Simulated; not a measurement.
# RuV, r2SCAN: a self-consistent calculation at fixed positions

Program: an electronic-structure code (development build), plane waves with its own PAW datasets. The cell is strained, with displaced atoms. It was generated, and needn't be a real material.

## Input

Lengths are in Å, energies in eV and positions fractional. Keys for the starting density, mixing and convergence are left out.

```yaml
crystal:
  lattice:
    - [2.925497, 0.017852, -0.023402]
    - [0.017852, 2.903669, 0.008912]
    - [-0.023402, 0.008912, 2.894682]
  atoms:
    - { symbol: Ru, position: [0.029587, 0.027122, 0.957915] }
    - { symbol: V, position: [0.542175, 0.455355, 0.499248] }
kpoints:
  mp_grid: { grid: [6, 6, 6], shift: [0.0, 0.0, 0.5] }
magnetization:
  spin_polarized: false
scf:
  occupations: { method: fermi_dirac }
  lower_state_search: "off"
hamiltonian:
  pseudopotentials: { kind: paw }
  xc: r2scan
basis:
  ecutwfc: 500
```

## Result

- Free energy: -8808.0540 eV per cell, -4404.0270 eV per atom (its zero depends on the PAW datasets)
- Energy extrapolated to zero smearing: -8808.0211 eV per cell
- Valence electrons: 29
- k-points at the start of the run: 108
- Spin: not polarised

Electrons near each atom are the smooth valence density's integral over a sphere (radii in Å: Ru 1.40, V 1.40). The spheres may overlap, only waves up to 11 Å⁻¹ are summed, and the values aren't ionic charges.

| Atom | Electrons |
|---|---|
| Ru 1 | 15.75 |
| V 2 | 13.03 |

Long-wave Fourier components of the smooth valence density, as its integral over the cell times exp(-iG·r), in electrons:

| h k l | d, Å | Re | Im |
|---|---|---|---|
| 1 0 0 | 2.925 | 1.37 | 0.41 |
| 0 1 0 | 2.904 | 1.40 | -3.90 |
| 0 0 1 | 2.894 | 0.88 | 2.43 |
| 1 0 -1 | 2.074 | 11.2 | -4.22 |
| 1 1 0 | 2.074 | 11.6 | -2.03 |
| 0 1 1 | 2.056 | 11.6 | 2.21 |
| 1 -1 0 | 2.048 | 10.9 | -3.10 |
| 0 1 -1 | 2.043 | 10.9 | -0.92 |
| 1 0 1 | 2.041 | 11.5 | -1.02 |
| 1 1 -1 | 1.691 | -1.16 | -2.45 |
| 1 -1 -1 | 1.684 | 0.10 | 1.22 |
| 1 1 1 | 1.680 | -0.43 | -0.46 |
| 1 -1 1 | 1.660 | 0.07 | 3.22 |
| 2 0 0 | 1.462 | 5.67 | -2.80 |

This state isn't known to be the ground state.
